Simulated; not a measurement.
# CuNiO4Ga2, LDA: a self-consistent calculation at fixed positions

Program: an electronic-structure code (development build), plane waves with its own PAW datasets. The cell is a crystal's, with a point defect. It was generated, and needn't be a real material.

## Input

Lengths are in Å, energies in eV and positions fractional. Keys for the starting density, mixing and convergence are left out.

```yaml
crystal:
  lattice:
    - [1.461708, 2.684831, -0.03103]
    - [-1.561027, 2.742173, 0.049908]
    - [-0.307541, 0.041414, 11.24688]
  atoms:
    - { symbol: Cu, position: [0.349882, 0.354361, 0.228488] }
    - { symbol: Ni, position: [0.716654, 0.622303, 0.743313] }
    - { symbol: O, position: [0.311293, 0.361717, 0.090418] }
    - { symbol: O, position: [0.684146, 0.630593, 0.589194] }
    - { symbol: O, position: [0.313843, 0.323256, 0.408708] }
    - { symbol: O, position: [0.690882, 0.649467, 0.916126] }
    - { symbol: Ga, position: [0.038583, 0.003702, 0.999389] }
    - { symbol: Ga, position: [0.009167, 0.003962, 0.497497] }
kpoints:
  mp_grid: { grid: [7, 7, 2], shift: [0.0, 0.0, 0.0] }
magnetization:
  spin_polarized: false
scf:
  occupations: { method: fermi_dirac }
  lower_state_search: "off"
hamiltonian:
  pseudopotentials: { kind: paw }
  xc: lda
total_charge: -1
basis:
  ecutwfc: 420
```

## Result

- Free energy: -21951.6381 eV per cell, -2743.9548 eV per atom (its zero depends on the PAW datasets)
- Energy extrapolated to zero smearing: -21951.5905 eV per cell
- Valence electrons: 88
- k-points at the start of the run: 50
- Spin: not polarised

Electrons near each atom are the smooth valence density's integral over a sphere (radii in Å: Cu 1.40, Ni 1.38, O 0.95, Ga 1.40). The spheres may overlap, only waves up to 11 Å⁻¹ are summed, and the values aren't ionic charges.

| Atom | Electrons |
|---|---|
| Cu 1 | 19.88 |
| Ni 2 | 18.15 |
| O 3 | 5.99 |
| O 4 | 5.79 |
| O 5 | 5.70 |
| O 6 | 5.73 |
| Ga 7 | 12.93 |
| Ga 8 | 12.76 |

Long-wave Fourier components of the smooth valence density, as its integral over the cell times exp(-iG·r), in electrons:

| h k l | d, Å | Re | Im |
|---|---|---|---|
| 0 0 1 | 11.235 | 1.87 | -1.20 |
| 0 0 2 | 5.617 | -0.81 | -5.71 |
| 0 0 3 | 3.745 | -3.78 | -0.63 |
| 0 0 4 | 2.809 | 32.3 | 10.5 |
| 1 1 0 | 2.712 | -2.54 | -1.07 |
| 0 1 0 | 2.680 | -10.4 | -2.90 |
| 1 1 1 | 2.640 | 30.6 | -1.12 |
| 0 1 1 | 2.637 | -27.5 | -2.34 |
| 1 1 -1 | 2.633 | -31.3 | 3.82 |
| 1 0 0 | 2.597 | -0.30 | -1.11 |
| 0 1 -1 | 2.577 | 24.8 | 0.18 |
| 1 0 -1 | 2.555 | 29.6 | -8.55 |
| 1 0 1 | 2.506 | -31.2 | 1.74 |
| 0 1 2 | 2.468 | 26.8 | 5.59 |

This state isn't known to be the ground state.
